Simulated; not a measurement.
# Cu4Bi4Ba4, a composed functional: a self-consistent calculation at fixed positions

Program: an electronic-structure code (development build), plane waves with its own PAW datasets. The cell is a slab in vacuum. It was generated, and needn't be a real material.

## Input

Lengths are in Å, energies in eV and positions fractional. Keys for the starting density, mixing and convergence are left out.

```yaml
crystal:
  lattice:
    - [9.409601, 0.0, 0.0]
    - [-0.000811, 4.78234, 0.0]
    - [0.0, 0.0, 20.640618]
  atoms:
    - { symbol: Cu, position: [0.745498, 0.761036, 0.034712] }
    - { symbol: Cu, position: [0.743741, 0.251191, 0.232285] }
    - { symbol: Cu, position: [0.238189, 0.761448, 0.168429] }
    - { symbol: Cu, position: [0.248069, 0.247658, 0.363656] }
    - { symbol: Bi, position: [0.244021, 0.758281, 0.030845] }
    - { symbol: Bi, position: [0.248416, 0.249638, 0.234349] }
    - { symbol: Bi, position: [0.744967, 0.742683, 0.164686] }
    - { symbol: Bi, position: [0.746582, 0.242445, 0.365886] }
    - { symbol: Ba, position: [0.003468, 0.270913, 0.101145] }
    - { symbol: Ba, position: [0.997363, 0.759975, 0.299307] }
    - { symbol: Ba, position: [0.496816, 0.238536, 0.096885] }
    - { symbol: Ba, position: [0.493107, 0.750854, 0.302065] }
kpoints:
  mp_grid: { grid: [2, 4, 1], shift: [0.5, 0.5, 0.0] }
magnetization:
  spin_polarized: false
scf:
  occupations: { method: fermi_dirac }
  lower_state_search: "off"
hamiltonian:
  pseudopotentials: { kind: paw }
  xc: { exchange: r2scan, correlation: pbesol }
basis:
  ecutwfc: 500
```

## Result

- Free energy: -100147.0998 eV per cell, -8345.5916 eV per atom (its zero depends on the PAW datasets)
- Energy extrapolated to zero smearing: -100146.9744 eV per cell
- Valence electrons: 176
- k-points at the start of the run: 4
- Spin: not polarised

Electrons near each atom are the smooth valence density's integral over a sphere (radii in Å: Cu 1.40, Bi 1.40, Ba 1.40). The spheres may overlap, only waves up to 11 Å⁻¹ are summed, and the values aren't ionic charges.

| Atom | Electrons |
|---|---|
| Cu 1 | 18.17 |
| Cu 2 | 18.36 |
| Cu 3 | 18.36 |
| Cu 4 | 18.18 |
| Bi 5 | 12.86 |
| Bi 6 | 13.01 |
| Bi 7 | 12.99 |
| Bi 8 | 12.87 |
| Ba 9 | 7.36 |
| Ba 10 | 7.35 |
| Ba 11 | 7.35 |
| Ba 12 | 7.35 |

Long-wave Fourier components of the smooth valence density, as the integral over the cell of the density times exp(-iG·r), in electrons:

| h k l | d, Å | Re | Im |
|---|---|---|---|
| 0 0 1 | 20.641 | 40.8 | -125 |
| 0 0 2 | 10.320 | -31.3 | -22.2 |
| 1 0 0 | 9.410 | 0.29 | -0.57 |
| 1 0 1 | 8.562 | -1.71 | 5.02 |
| 1 0 -1 | 8.562 | 2.61 | 5.81 |
| 1 0 2 | 6.953 | 4.10 | 2.43 |
| 1 0 -2 | 6.953 | -5.07 | 4.49 |
| 0 0 3 | 6.880 | 18.4 | -11.6 |
| 1 0 3 | 5.554 | -3.78 | 1.87 |
| 1 0 -3 | 5.554 | 0.79 | 1.73 |
| 0 0 4 | 5.160 | -3.01 | -12.4 |
| 0 1 0 | 4.782 | 3.22 | -0.06 |
| 2 0 0 | 4.705 | -88.5 | -6.79 |
| 0 1 1 | 4.659 | -13.5 | 42.2 |

This state isn't known to be the ground state.
